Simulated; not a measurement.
# Zn10Na4O8Cd4, PBE: a self-consistent calculation at fixed positions

Program: an electronic-structure code (development build), plane waves with its own PAW datasets. The cell is a stack of two films. It was generated, and needn't be a real material.

## Input

Lengths are in Å, energies in eV and positions fractional. Keys for the starting density, mixing and convergence are left out.

```yaml
crystal:
  lattice:
    - [5.81671, -0.032253, -0.014237]
    - [-0.361035, 5.790755, -0.057029]
    - [-0.031499, -0.129118, 12.832404]
  atoms:
    - { symbol: Zn, position: [0.85201, 0.612908, 0.368645] }
    - { symbol: Zn, position: [0.359402, 0.285027, 0.074958] }
    - { symbol: Zn, position: [0.607183, 0.78677, 0.072533] }
    - { symbol: Zn, position: [0.121553, 0.125989, 0.355639] }
    - { symbol: Na, position: [0.578162, 0.044605, 0.273433] }
    - { symbol: Na, position: [0.06989, 0.86886, 0.160596] }
    - { symbol: Na, position: [0.879807, 0.373223, 0.147781] }
    - { symbol: Na, position: [0.356828, 0.547668, 0.290151] }
    - { symbol: O, position: [0.147086, 0.782405, 0.379646] }
    - { symbol: O, position: [0.635283, 0.130033, 0.068531] }
    - { symbol: O, position: [0.297809, 0.681184, 0.055217] }
    - { symbol: O, position: [0.781396, 0.278657, 0.385499] }
    - { symbol: O, position: [0.743268, 0.724491, 0.215543] }
    - { symbol: O, position: [0.228738, 0.1849, 0.212443] }
    - { symbol: Cd, position: [0.701065, 0.752457, 0.808472] }
    - { symbol: Cd, position: [0.331137, 0.929885, 0.555752] }
    - { symbol: Cd, position: [0.244374, 0.20788, 0.768502] }
    - { symbol: Cd, position: [0.85027, 0.415384, 0.535202] }
    - { symbol: Zn, position: [0.711708, 0.931045, 0.650979] }
    - { symbol: Zn, position: [0.724703, 0.078821, 0.906162] }
    - { symbol: Zn, position: [0.635101, 0.355945, 0.814632] }
    - { symbol: Zn, position: [0.95299, 0.843391, 0.549978] }
    - { symbol: Zn, position: [0.026141, 0.208703, 0.932051] }
    - { symbol: Zn, position: [0.898301, 0.249876, 0.66884] }
    - { symbol: O, position: [0.203808, 0.740037, 0.783245] }
    - { symbol: O, position: [0.373292, 0.42134, 0.528675] }
kpoints:
  mp_grid: { grid: [3, 3, 2], shift: [0.5, 0.0, 0.5] }
magnetization:
  spin_polarized: false
scf:
  occupations: { method: fermi_dirac, width: 0.0201 }
  lower_state_search: "off"
hamiltonian:
  pseudopotentials: { kind: paw }
  xc: pbe
basis:
  ecutwfc: 420
```

## Result

- Free energy: -76674.6764 eV per cell, -2949.0260 eV per atom (its zero depends on the PAW datasets)
- Energy extrapolated to zero smearing: -76674.6707 eV per cell
- Valence electrons: 284
- k-points at the start of the run: 9
- Spin: not polarised

Electrons near each atom are the smooth valence density's integral over a sphere (radii in Å: Zn 1.40, Na 1.40, O 0.95, Cd 1.40). The spheres may overlap, only waves up to 11 Å⁻¹ are summed, and the values aren't ionic charges.

| Atom | Electrons |
|---|---|
| Zn 1 | 11.65 |
| Zn 2 | 11.47 |
| Zn 3 | 11.66 |
| Zn 4 | 11.31 |
| Na 5 | 8.45 |
| Na 6 | 8.66 |
| Na 7 | 8.43 |
| Na 8 | 8.40 |
| O 9 | 5.60 |
| O 10 | 5.66 |
| O 11 | 5.51 |
| O 12 | 5.59 |
| O 13 | 5.61 |
| O 14 | 5.66 |
| Cd 15 | 19.01 |
| Cd 16 | 18.78 |
| Cd 17 | 18.82 |
| Cd 18 | 19.26 |
| Zn 19 | 12.04 |
| Zn 20 | 12.25 |
| Zn 21 | 11.71 |
| Zn 22 | 11.82 |
| Zn 23 | 11.68 |
| Zn 24 | 12.25 |
| O 25 | 5.28 |
| O 26 | 5.29 |

Long-wave Fourier components of the smooth valence density, as its integral over the cell times exp(-iG·r), in electrons:

| h k l | d, Å | Re | Im |
|---|---|---|---|
| 0 0 1 | 12.830 | -14.2 | 17.0 |
| 0 0 2 | 6.415 | -9.69 | -9.28 |
| 1 0 0 | 5.803 | 12.4 | 24.1 |
| 0 1 0 | 5.788 | 23.7 | -17.8 |
| 0 1 -1 | 5.316 | -7.62 | -24.7 |
| 1 0 -1 | 5.300 | -9.39 | 6.08 |
| 1 0 1 | 5.275 | -44.6 | 0.16 |
| 0 1 1 | 5.237 | 16.8 | 1.02 |
| 0 1 -2 | 4.341 | -9.92 | 13.1 |
| 1 0 -2 | 4.317 | 13.9 | -5.80 |
| 1 0 2 | 4.290 | 0.31 | 7.70 |
| 0 0 3 | 4.277 | -25.5 | -4.06 |
| 0 1 2 | 4.255 | 5.76 | -7.95 |
| 1 -1 0 | 4.245 | 8.74 | -0.97 |

This state isn't known to be the ground state.
